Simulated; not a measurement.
# ThAu2In, PBE: a self-consistent calculation at fixed positions

Program: an electronic-structure code (development build), plane waves with its own PAW datasets. The cell is strained, with displaced atoms. It was generated, and needn't be a real material.

## Input

Lengths are in Å, energies in eV and positions fractional. Keys for the starting density, mixing and convergence are left out.

```yaml
crystal:
  lattice:
    - [-0.076086, 3.659938, 3.62482]
    - [3.54948, -0.023772, 3.572507]
    - [3.586405, 3.64455, -0.060697]
  atoms:
    - { symbol: Th, position: [0.529483, 0.432486, 0.441281] }
    - { symbol: Au, position: [0.269491, 0.203323, 0.186484] }
    - { symbol: Au, position: [0.657611, 0.751148, 0.72852] }
    - { symbol: In, position: [0.062815, 0.924381, 0.007794] }
kpoints:
  mp_grid: { grid: [4, 4, 4], shift: [0.5, 0.5, 0.0] }
magnetization:
  spin_polarized: false
scf:
  occupations: { method: fermi_dirac, width: 0.039 }
  lower_state_search: "off"
hamiltonian:
  pseudopotentials: { kind: paw }
  xc: pbe
basis:
  ecutwfc: 420
```

## Result

- Free energy: -45131.8701 eV per cell, -11282.9675 eV per atom (its zero depends on the PAW datasets)
- Energy extrapolated to zero smearing: -45131.8650 eV per cell
- Valence electrons: 63
- k-points at the start of the run: 32
- Spin: not polarised

Electrons near each atom are the smooth valence density's integral over a sphere (radii in Å: Th 1.40, Au 1.40, In 1.40). The spheres may overlap, only waves up to 11 Å⁻¹ are summed, and the values aren't ionic charges.

| Atom | Electrons |
|---|---|
| Th 1 | 8.52 |
| Au 2 | 17.89 |
| Au 3 | 17.97 |
| In 4 | 11.54 |

Long-wave Fourier components of the smooth valence density, as its integral over the cell times exp(-iG·r), in electrons:

| h k l | d, Å | Re | Im |
|---|---|---|---|
| 1 0 0 | 4.250 | -7.37 | -4.80 |
| 0 0 1 | 4.226 | 7.34 | -1.80 |
| 0 1 0 | 4.168 | 7.07 | 2.34 |
| 1 1 1 | 4.132 | 5.97 | -2.07 |
| 1 0 1 | 3.664 | -10.2 | -15.4 |
| 1 1 0 | 3.628 | -10.9 | -7.70 |
| 0 1 1 | 3.604 | -12.2 | -2.98 |
| 1 0 -1 | 2.598 | 26.3 | -4.29 |
| 1 -1 0 | 2.584 | 23.9 | -4.92 |
| 0 1 -1 | 2.581 | 28.2 | 0.90 |
| 2 1 1 | 2.575 | 20.2 | 12.7 |
| 1 1 2 | 2.556 | 20.1 | 17.6 |
| 1 2 1 | 2.518 | 20.6 | 18.9 |
| 2 0 1 | 2.216 | 8.56 | 1.92 |

This state isn't known to be the ground state.
